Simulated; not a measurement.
# As2Mn2O7, PBE with spin-orbit coupling: a self-consistent calculation at fixed positions

Program: an electronic-structure code (development build), plane waves with its own PAW datasets. The cell is strained, with displaced atoms. It was generated, and needn't be a real material.

## Input

Lengths are in Å, energies in eV and positions fractional. Keys for the starting density, mixing and convergence are left out.

```yaml
crystal:
  lattice:
    - [3.316544, 4.467215, 0.025715]
    - [3.534426, -4.635064, 0.011533]
    - [1.04792, -0.033892, -4.916547]
  atoms:
    - { symbol: As, position: [0.764652, 0.766825, 0.41158] }
    - { symbol: As, position: [0.227818, 0.233256, 0.596274] }
    - { symbol: Mn, position: [0.680502, 0.306665, 0.997212] }
    - { symbol: Mn, position: [0.299473, 0.695048, 0.009829] }
    - { symbol: O, position: [0.617039, 0.612542, 0.71908] }
    - { symbol: O, position: [0.390245, 0.401902, 0.273975] }
    - { symbol: O, position: [0.994746, 0.003463, 0.501038] }
    - { symbol: O, position: [0.602513, 0.920639, 0.221913] }
    - { symbol: O, position: [0.08049, 0.39221, 0.774598] }
    - { symbol: O, position: [0.393607, 0.063831, 0.783191] }
    - { symbol: O, position: [0.937917, 0.616522, 0.208522] }
kpoints:
  mp_grid: { grid: [4, 3, 4], shift: [0.0, 0.0, 0.0] }
magnetization:
  noncollinear: true
  spin_orbit: true
scf:
  occupations: { method: fermi_dirac }
hamiltonian:
  pseudopotentials: { kind: paw_fr }
  xc: pbe
basis:
  ecutwfc: 420
```

## Result

- Free energy: -21472.8336 eV per cell, -1952.0758 eV per atom (its zero depends on the PAW datasets)
- Energy extrapolated to zero smearing: -21472.5682 eV per cell
- Valence electrons: 102
- k-points at the start of the run: 26
- Spin: spinor wavefunctions, with every site's spin moment under 0.01 μB

Electrons near each atom are the smooth valence density's integral over a sphere (radii in Å: As 1.40, Mn 1.40, O 0.95). The spheres may overlap, only waves up to 11 Å⁻¹ are summed, and the values aren't ionic charges.

| Atom | Electrons |
|---|---|
| As 1 | 16.15 |
| As 2 | 16.02 |
| Mn 3 | 13.87 |
| Mn 4 | 14.01 |
| O 5 | 5.74 |
| O 6 | 5.66 |
| O 7 | 5.87 |
| O 8 | 5.69 |
| O 9 | 5.73 |
| O 10 | 5.64 |
| O 11 | 5.65 |

Long-wave Fourier components of the smooth valence density, as its integral over the cell times exp(-iG·r), in electrons:

| h k l | d, Å | Re | Im |
|---|---|---|---|
| 0 1 0 | 5.520 | -7.94 | 1.04 |
| 1 0 0 | 5.279 | -8.15 | -0.83 |
| 0 0 1 | 4.922 | 1.77 | 0.02 |
| 1 -1 0 | 4.547 | 12.3 | 0.14 |
| 0 1 1 | 4.028 | 4.25 | 0.51 |
| 1 0 1 | 3.922 | 1.08 | -0.56 |
| 0 1 -1 | 3.399 | -29.3 | -0.41 |
| 1 1 0 | 3.351 | -10.4 | 0.94 |
| 1 0 -1 | 3.346 | -27.2 | -1.71 |
| 1 -1 -1 | 3.346 | -42.3 | -3.16 |
| 1 -1 1 | 3.334 | -40.7 | -1.60 |
| 1 1 1 | 3.076 | 43.8 | 0.30 |
| 1 -2 0 | 2.812 | 13.9 | 1.19 |
| 0 2 0 | 2.760 | -20.3 | 0.26 |

A later search on this cell and these settings reached a state 566 meV per atom lower, so the state above isn't the ground state.
